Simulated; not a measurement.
# PdF6Ca, PBE: a self-consistent calculation at fixed positions

Program: an electronic-structure code (development build), plane waves with its own PAW datasets. The cell is a known structure type with other elements put in, at an estimated volume. It was generated, and needn't be a real material.

## Input

Lengths are in Å, energies in eV and positions fractional. Keys for the starting density, mixing and convergence are left out.

```yaml
crystal:
  lattice:
    - [5.259811, 0.0, 0.0]
    - [-2.629905, 4.555136, 0.0]
    - [-2.629905, 1.518379, 4.945296]
  atoms:
    - { symbol: Pd, position: [0.0, 0.0, 0.0] }
    - { symbol: F, position: [0.245, 0.095, 0.79] }
    - { symbol: F, position: [0.905, 0.36, 0.79] }
    - { symbol: F, position: [0.64, 0.755, 0.79] }
    - { symbol: F, position: [0.755, 0.905, 0.21] }
    - { symbol: F, position: [0.095, 0.64, 0.21] }
    - { symbol: F, position: [0.36, 0.245, 0.21] }
    - { symbol: Ca, position: [0.5, 0.5, 0.5] }
kpoints:
  mp_grid: { grid: [4, 4, 4], shift: [0.0, 0.0, 0.0] }
magnetization:
  spin_polarized: false
scf:
  occupations: { method: fermi_dirac }
  lower_state_search: "off"
hamiltonian:
  pseudopotentials: { kind: paw }
  xc: pbe
basis:
  ecutwfc: 420
```

## Result

- Free energy: -13641.5563 eV per cell, -1705.1945 eV per atom (its zero depends on the PAW datasets)
- Energy extrapolated to zero smearing: -13641.5563 eV per cell
- Valence electrons: 70
- k-points at the start of the run: 14
- Spin: not polarised

Electrons near each atom are the smooth valence density's integral over a sphere (radii in Å: Pd 1.40, F 0.96, Ca 1.40). The spheres may overlap, only waves up to 11 Å⁻¹ are summed, and the values aren't ionic charges.

| Atom | Electrons |
|---|---|
| Pd 1 | 18.22 |
| F 2 | 6.71 |
| F 3 | 6.71 |
| F 4 | 6.71 |
| F 5 | 6.71 |
| F 6 | 6.71 |
| F 7 | 6.71 |
| Ca 8 | 8.54 |

Long-wave Fourier components of the smooth valence density, as its integral over the cell times exp(-iG·r), in electrons:

| h k l | d, Å | Re | Im |
|---|---|---|---|
| 0 0 1 | 4.945 | 16.8 | 0.00 |
| 0 1 0 | 4.354 | 9.62 | 0.00 |
| 1 0 0 | 4.354 | 9.62 | 0.00 |
| 1 -1 -1 | 4.354 | 9.62 | 0.00 |
| 0 1 1 | 3.882 | 24.5 | 0.00 |
| 1 0 -1 | 3.882 | 24.5 | 0.00 |
| 1 -1 0 | 3.882 | 24.5 | 0.00 |
| 0 1 -1 | 2.876 | 13.4 | 0.00 |
| 1 0 1 | 2.876 | 13.4 | 0.00 |
| 1 -1 -2 | 2.876 | 13.4 | 0.00 |
| 1 -2 -1 | 2.630 | 0.89 | 0.00 |
| 1 1 0 | 2.630 | 0.89 | 0.00 |
| 2 -1 -1 | 2.630 | 0.89 | 0.00 |
| 0 1 2 | 2.486 | 4.46 | 0.00 |

This state isn't known to be the ground state.
